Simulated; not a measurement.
# Co2O6V2, PBE +U: a self-consistent calculation at fixed positions

Program: an electronic-structure code (development build), plane waves with its own PAW datasets. The cell is a known structure type with other elements put in, at an estimated volume. It was generated, and needn't be a real material.

## Input

Lengths are in Å, energies in eV and positions fractional. Keys for the starting density, mixing and convergence are left out.

```yaml
crystal:
  lattice:
    - [2.47572209, 4.28807419, 0.0]
    - [-2.47572209, 4.28807419, 0.0]
    - [0.0, -2.85871579, 4.68106862]
  atoms:
    - { symbol: Co, position: [0.14183, 0.14183, 0.42549], spin: 3.0 }
    - { symbol: Co, position: [0.85817, 0.85817, 0.57451], spin: -3.0 }
    - { symbol: O, position: [0.44695, 0.71405, 0.2295], spin: 0.0 }
    - { symbol: O, position: [0.0685, 0.44695, 0.2295], spin: 0.0 }
    - { symbol: O, position: [0.71405, 0.0685, 0.2295], spin: 0.0 }
    - { symbol: O, position: [0.55305, 0.28595, 0.7705], spin: 0.0 }
    - { symbol: O, position: [0.9315, 0.55305, 0.7705], spin: 0.0 }
    - { symbol: O, position: [0.28595, 0.9315, 0.7705], spin: 0.0 }
    - { symbol: V, position: [0.35471, 0.35471, 0.06413], spin: 2.0 }
    - { symbol: V, position: [0.64529, 0.64529, 0.93587], spin: -2.0 }
kpoints:
  mp_grid: { grid: [5, 5, 4], shift: [0.5, 0.5, 0.0] }
magnetization:
  spin_polarized: true
scf:
  occupations: { method: cold, width: 0.0845 }
hamiltonian:
  pseudopotentials: { kind: paw }
  xc: pbe
  hubbard:
    projectors: all-electron-ortho-atomic
    sites:
      - { species: Co, l: d, u_eff: 6.81 }
      - { species: V, l: d, u_eff: 3.48 }
basis:
  ecutwfc: 420
```

## Result

- Free energy: -19474.1068 eV per cell, -1947.4107 eV per atom (its zero depends on the PAW datasets)
- Energy extrapolated to zero smearing: -19474.1068 eV per cell
- Valence electrons: 96
- k-points at the start of the run: 51
- Spin: collinear
- Total spin moment of the cell: about 0.0 μB

Electrons near each atom are the smooth valence density's integral over a sphere (radii in Å: Co 1.39, O 0.95, V 1.40). The spheres may overlap, only waves up to 11 Å⁻¹ are summed, and the values aren't ionic charges. The spin moments are the program's own, from other spheres that don't overlap.

| Atom | Electrons | Spin moment, μB |
|---|---|---|
| Co 1 | 16.34 | 2.59 |
| Co 2 | 16.34 | -2.59 |
| O 3 | 5.81 | -0.01 |
| O 4 | 5.81 | -0.01 |
| O 5 | 5.81 | -0.01 |
| O 6 | 5.81 | 0.01 |
| O 7 | 5.81 | 0.01 |
| O 8 | 5.81 | 0.01 |
| V 9 | 13.84 | 0.72 |
| V 10 | 13.84 | -0.72 |

Long-wave Fourier components of the smooth valence density, as its integral over the cell times exp(-iG·r), in electrons:

| h k l | d, Å | Re | Im |
|---|---|---|---|
| 0 0 1 | 4.681 | -2.90 | 0.00 |
| 0 1 0 | 4.101 | 2.93 | 0.00 |
| 1 0 0 | 4.101 | 2.93 | 0.00 |
| 1 1 -1 | 4.101 | 2.93 | 0.00 |
| 0 1 -1 | 3.660 | -12.9 | 0.00 |
| 1 1 0 | 3.660 | -12.9 | 0.00 |
| 1 0 -1 | 3.660 | -12.9 | 0.00 |
| 1 1 -2 | 2.716 | -33.1 | 0.00 |
| 0 1 1 | 2.716 | -33.1 | 0.00 |
| 1 0 1 | 2.716 | -33.1 | 0.00 |
| 1 2 -1 | 2.476 | 25.2 | 0.00 |
| 2 1 -1 | 2.476 | 25.2 | 0.00 |
| 1 -1 0 | 2.476 | 25.2 | 0.00 |
| 0 1 -2 | 2.349 | -2.08 | 0.00 |

This state isn't known to be the ground state.
